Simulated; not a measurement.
# Li2O3Pr, ωPBEh: a self-consistent calculation at fixed positions

Program: an electronic-structure code (development build), plane waves with its own PAW datasets. The cell is strained, with displaced atoms. It was generated, and needn't be a real material.

## Input

Lengths are in Å, energies in eV and positions fractional. Keys for the starting density, mixing and convergence are left out.

```yaml
crystal:
  lattice:
    - [-0.008998, 4.383714, -0.025989]
    - [4.732468, -2.20153, 0.027433]
    - [-0.01054, 0.020394, -3.34125]
  atoms:
    - { symbol: Li, position: [0.659838, 0.317994, 0.508519] }
    - { symbol: Li, position: [0.335834, 0.682076, 0.491982] }
    - { symbol: O, position: [0.501333, 0.006187, 0.990886] }
    - { symbol: O, position: [0.845063, 0.704516, 0.492894] }
    - { symbol: O, position: [0.145562, 0.29017, 0.504475] }
    - { symbol: Pr, position: [0.994937, 0.996227, 0.998149] }
kpoints:
  mp_grid: { grid: [3, 2, 3], shift: [0, 0, 0] }
magnetization:
  spin_polarized: false
scf:
  occupations: { method: gaussian, width: 0.0764 }
hamiltonian:
  pseudopotentials: { kind: paw }
  xc: wpbeh
total_charge: -2
basis:
  ecutwfc: 420
```

## Result

The hybrid ran on the mesh above. Its free energy and density were then corrected to a 5×4×5 mesh, by adding the change that a PBE run showed between the two meshes.

- Free energy: -9028.5501 eV per cell, -1504.7584 eV per atom (its zero depends on the PAW datasets)
- Valence electrons: 39
- k-points at the start of the run: 10
- Spin: not polarised

Electrons near each atom are the smooth valence density's integral over a sphere (radii in Å: Li 1.40, O 0.95, Pr 1.40). The spheres may overlap, only waves up to 11 Å⁻¹ are summed, and the values aren't ionic charges.

| Atom | Electrons |
|---|---|
| Li 1 | 3.64 |
| Li 2 | 3.56 |
| O 3 | 5.85 |
| O 4 | 5.91 |
| O 5 | 5.90 |
| Pr 6 | 11.34 |

Long-wave Fourier components of the smooth valence density, as its integral over the cell times exp(-iG·r), in electrons:

| h k l | d, Å | Re | Im |
|---|---|---|---|
| 0 1 0 | 4.728 | 9.47 | -0.05 |
| 1 -1 0 | 3.983 | 6.89 | -0.03 |
| 1 0 0 | 3.971 | 6.57 | 0.43 |
| 0 0 1 | 3.341 | -2.08 | 0.28 |
| 0 1 -1 | 2.736 | 12.5 | -0.32 |
| 0 1 1 | 2.721 | 13.4 | 0.33 |
| 1 -1 1 | 2.577 | -2.91 | -0.35 |
| 1 0 1 | 2.567 | -2.56 | -0.17 |
| 1 -2 0 | 2.564 | -3.74 | -0.29 |
| 1 1 0 | 2.554 | -3.83 | 0.14 |
| 1 0 -1 | 2.546 | -2.74 | 0.27 |
| 1 -1 -1 | 2.543 | -2.77 | 0.11 |
| 0 2 0 | 2.364 | -1.05 | -0.34 |
| 2 -1 0 | 2.192 | 16.8 | 0.58 |

This state isn't known to be the ground state.
